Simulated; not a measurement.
# TmSnCu2, a composed functional: a self-consistent calculation at fixed positions

Program: an electronic-structure code (development build), plane waves with its own PAW datasets. The system is an isolated atom, molecule or cluster in a periodic box.

## Input

Lengths are in Å, energies in eV and positions fractional. Keys for the starting density, mixing and convergence are left out.

```yaml
crystal:
  lattice:
    - [15.645329, 0.0, 0.0]
    - [0.0, 15.645329, 0.0]
    - [0.0, 0.0, 15.645329]
  atoms:
    - { symbol: Tm, position: [0.5, 0.5, 0.5], spin: 2 }
    - { symbol: Sn, position: [0.37344579, 0.637616709, 0.441154102] }
    - { symbol: Cu, position: [0.298493598, 0.5, 0.488456254], spin: 1 }
    - { symbol: Cu, position: [0.413880827, 0.362383291, 0.606536729], spin: 1 }
kpoints:
  mp_grid: { grid: [1, 1, 1], shift: [0.0, 0.0, 0.0] }
magnetization:
  spin_polarized: true
scf:
  occupations: { method: fermi_dirac }
hamiltonian:
  pseudopotentials: { kind: paw }
  xc:
    exchange: { pbe: { weight: 1.0, kappa: 0.581, mu: 0.1351 } }
    correlation: lyp
total_charge: -1
basis:
  ecutwfc: 420
```

## Result

- Free energy: -31899.9856 eV per cell, -7974.9964 eV per atom (its zero depends on the PAW datasets)
- Energy extrapolated to zero smearing: -31899.8161 eV per cell
- Valence electrons: 76
- k-points at the start of the run: 1
- Spin: collinear
- Total spin moment of the cell: about 1.8 μB

Electrons near each atom are the smooth valence density's integral over a sphere (radii in Å: Tm 1.40, Sn 1.40, Cu 1.40). The spheres may overlap, only waves up to 11 Å⁻¹ are summed, and the values aren't ionic charges. The spin moments are the program's own, from other spheres that don't overlap.

| Atom | Electrons | Spin moment, μB |
|---|---|---|
| Tm 1 | 20.78 | 1.17 |
| Sn 2 | 12.16 | 0.09 |
| Cu 3 | 18.17 | 0.03 |
| Cu 4 | 18.10 | 0.00 |

Long-wave Fourier components of the smooth valence density, as its integral over the cell times exp(-iG·r), in electrons:

| h k l | d, Å | Re | Im |
|---|---|---|---|
| 0 0 1 | 15.645 | -69.4 | 5.42 |
| 0 1 0 | 15.645 | -62.8 | -3.86 |
| 1 0 0 | 15.645 | -54.4 | -38.0 |
| 0 1 1 | 11.063 | 71.1 | -1.44 |
| 0 1 -1 | 11.063 | 45.7 | 4.57 |
| 1 0 1 | 11.063 | 50.4 | 28.3 |
| 1 0 -1 | 11.063 | 47.9 | 40.7 |
| 1 1 0 | 11.063 | 44.3 | 35.5 |
| 1 -1 0 | 11.063 | 44.2 | 25.4 |
| 1 1 1 | 9.033 | -52.3 | -34.4 |
| 1 1 -1 | 9.033 | -31.3 | -27.8 |
| 1 -1 1 | 9.033 | -30.0 | -14.3 |
| 1 -1 -1 | 9.033 | -49.6 | -36.2 |
| 0 0 2 | 7.823 | 52.9 | -6.56 |

This state isn't known to be the ground state.
